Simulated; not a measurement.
# O8Ta2Lu2AsMo2, PBE: a self-consistent calculation at fixed positions

Program: an electronic-structure code (development build), plane waves with its own PAW datasets. The cell is a stack of two films. It was generated, and needn't be a real material.

## Input

Lengths are in Å, energies in eV and positions fractional. Keys for the starting density, mixing and convergence are left out.

```yaml
crystal:
  lattice:
    - [4.151535, 0.158649, -0.003975]
    - [0.211052, 5.62161, -0.09027]
    - [-0.008583, -0.146519, 8.801933]
  atoms:
    - { symbol: O, position: [0.639244, 0.274234, 0.381628] }
    - { symbol: O, position: [0.147105, 0.310411, 0.578519] }
    - { symbol: O, position: [0.118345, 0.114507, 0.237426] }
    - { symbol: O, position: [0.577238, 0.111755, 0.038017] }
    - { symbol: O, position: [0.659234, 0.634422, 0.643536] }
    - { symbol: O, position: [0.11431, 0.671365, 0.32592] }
    - { symbol: O, position: [0.190506, 0.768636, 0.657258] }
    - { symbol: O, position: [0.590199, 0.793608, 0.315164] }
    - { symbol: Ta, position: [0.878404, 0.53311, 0.472196] }
    - { symbol: Ta, position: [0.83566, 0.890337, 0.142522] }
    - { symbol: Lu, position: [0.381532, 0.982805, 0.490907] }
    - { symbol: Lu, position: [0.346289, 0.466028, 0.114344] }
    - { symbol: As, position: [0.46842, 0.954861, 0.923023] }
    - { symbol: Mo, position: [0.491268, 0.620784, 0.816416] }
    - { symbol: Mo, position: [0.961387, 0.138257, 0.802495] }
kpoints:
  mp_grid: { grid: [4, 3, 2], shift: [0.5, 0.5, 0.5] }
magnetization:
  spin_polarized: false
scf:
  occupations: { method: methfessel_paxton, width: 0.1257 }
  lower_state_search: "off"
hamiltonian:
  pseudopotentials: { kind: paw }
  xc: pbe
basis:
  ecutwfc: 420
```

## Result

- Free energy: -68629.9364 eV per cell, -4575.3291 eV per atom (its zero depends on the PAW datasets)
- Energy extrapolated to zero smearing: -68629.9339 eV per cell
- Valence electrons: 167
- k-points at the start of the run: 12
- Spin: not polarised

Electrons near each atom are the smooth valence density's integral over a sphere (radii in Å: O 0.95, Ta 1.40, Lu 1.40, As 1.40, Mo 1.40). The spheres may overlap, only waves up to 11 Å⁻¹ are summed, and the values aren't ionic charges.

| Atom | Electrons |
|---|---|
| O 1 | 5.67 |
| O 2 | 5.77 |
| O 3 | 5.64 |
| O 4 | 6.46 |
| O 5 | 6.07 |
| O 6 | 5.83 |
| O 7 | 5.71 |
| O 8 | 5.83 |
| Ta 9 | 12.30 |
| Ta 10 | 11.87 |
| Lu 11 | 23.26 |
| Lu 12 | 22.87 |
| As 13 | 17.09 |
| Mo 14 | 13.76 |
| Mo 15 | 12.40 |

Long-wave Fourier components of the smooth valence density, as its integral over the cell times exp(-iG·r), in electrons:

| h k l | d, Å | Re | Im |
|---|---|---|---|
| 0 0 1 | 8.798 | -3.13 | -6.95 |
| 0 1 0 | 5.607 | 11.2 | 11.2 |
| 0 1 -1 | 4.800 | -1.19 | -11.5 |
| 0 1 1 | 4.660 | -6.50 | 1.37 |
| 0 0 2 | 4.399 | 14.1 | -3.45 |
| 1 0 0 | 4.143 | -29.4 | -19.5 |
| 1 0 -1 | 3.748 | -7.86 | 2.05 |
| 1 0 1 | 3.748 | -15.0 | 1.17 |
| 0 1 -2 | 3.517 | 15.3 | -25.5 |
| 1 1 0 | 3.459 | -9.53 | -10.4 |
| 0 1 2 | 3.408 | 10.0 | 13.5 |
| 1 1 -1 | 3.242 | -11.9 | 24.3 |
| 1 -1 0 | 3.218 | -2.97 | 11.5 |
| 1 1 1 | 3.197 | 45.8 | 35.6 |

This state isn't known to be the ground state.
